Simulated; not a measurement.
# Bi2Te6In3, LDA: a self-consistent calculation at fixed positions

Program: an electronic-structure code (development build), plane waves with its own PAW datasets. The cell is a known structure type with other elements put in, at an estimated volume. It was generated, and needn't be a real material.

## Input

Lengths are in Å, energies in eV and positions fractional. Keys for the starting density, mixing and convergence are left out.

```yaml
crystal:
  lattice:
    - [2.136654, 3.700785, 0.0]
    - [-2.136654, 3.700785, 0.0]
    - [0.0, -2.46719, 20.639089]
  atoms:
    - { symbol: Bi, position: [0.0, 0.0, 0.0] }
    - { symbol: Te, position: [0.088, 0.088, 0.264] }
    - { symbol: Te, position: [0.362, 0.362, 0.086] }
    - { symbol: Te, position: [0.637, 0.637, 0.911] }
    - { symbol: Bi, position: [0.275, 0.275, 0.825] }
    - { symbol: Te, position: [0.912, 0.912, 0.736] }
    - { symbol: Te, position: [0.812, 0.812, 0.436] }
    - { symbol: In, position: [0.725, 0.725, 0.175] }
    - { symbol: In, position: [0.45, 0.45, 0.35] }
    - { symbol: Te, position: [0.188, 0.188, 0.564] }
    - { symbol: In, position: [0.55, 0.55, 0.65] }
kpoints:
  mp_grid: { grid: [5, 5, 1], shift: [0.0, 0.0, 0.5] }
magnetization:
  spin_polarized: false
scf:
  occupations: { method: fermi_dirac }
  lower_state_search: "off"
hamiltonian:
  pseudopotentials: { kind: paw }
  xc: lda
basis:
  ecutwfc: 420
```

## Result

- Free energy: -81508.0578 eV per cell, -7409.8234 eV per atom (its zero depends on the PAW datasets)
- Energy extrapolated to zero smearing: -81507.9748 eV per cell
- Valence electrons: 165
- k-points at the start of the run: 9
- Spin: not polarised

Electrons near each atom are the smooth valence density's integral over a sphere (radii in Å: Bi 1.40, Te 1.40, In 1.40). The spheres may overlap, only waves up to 11 Å⁻¹ are summed, and the values aren't ionic charges.

| Atom | Electrons |
|---|---|
| Bi 1 | 12.84 |
| Te 2 | 14.13 |
| Te 3 | 14.14 |
| Te 4 | 14.19 |
| Bi 5 | 12.85 |
| Te 6 | 14.13 |
| Te 7 | 14.01 |
| In 8 | 11.42 |
| In 9 | 11.37 |
| Te 10 | 14.01 |
| In 11 | 11.41 |

Long-wave Fourier components of the smooth valence density, as its integral over the cell times exp(-iG·r), in electrons:

| h k l | d, Å | Re | Im |
|---|---|---|---|
| 0 0 1 | 20.639 | 7.24 | 1.97 |
| 0 0 2 | 10.319 | -4.02 | 1.67 |
| 0 0 3 | 6.880 | 5.65 | -0.28 |
| 0 0 4 | 5.160 | -3.97 | -1.73 |
| 0 0 5 | 4.128 | 2.71 | -1.68 |
| 1 0 0 | 3.694 | 2.68 | -0.74 |
| 0 1 0 | 3.694 | 2.68 | -0.74 |
| 1 1 -1 | 3.694 | 2.70 | 0.75 |
| 1 0 -1 | 3.675 | -2.88 | -0.16 |
| 0 1 -1 | 3.675 | -2.88 | -0.16 |
| 1 1 0 | 3.675 | -2.87 | 0.16 |
| 1 0 1 | 3.599 | -3.90 | -0.67 |
| 0 1 1 | 3.599 | -3.90 | -0.67 |
| 1 1 -2 | 3.599 | -3.93 | 0.68 |

This state isn't known to be the ground state.
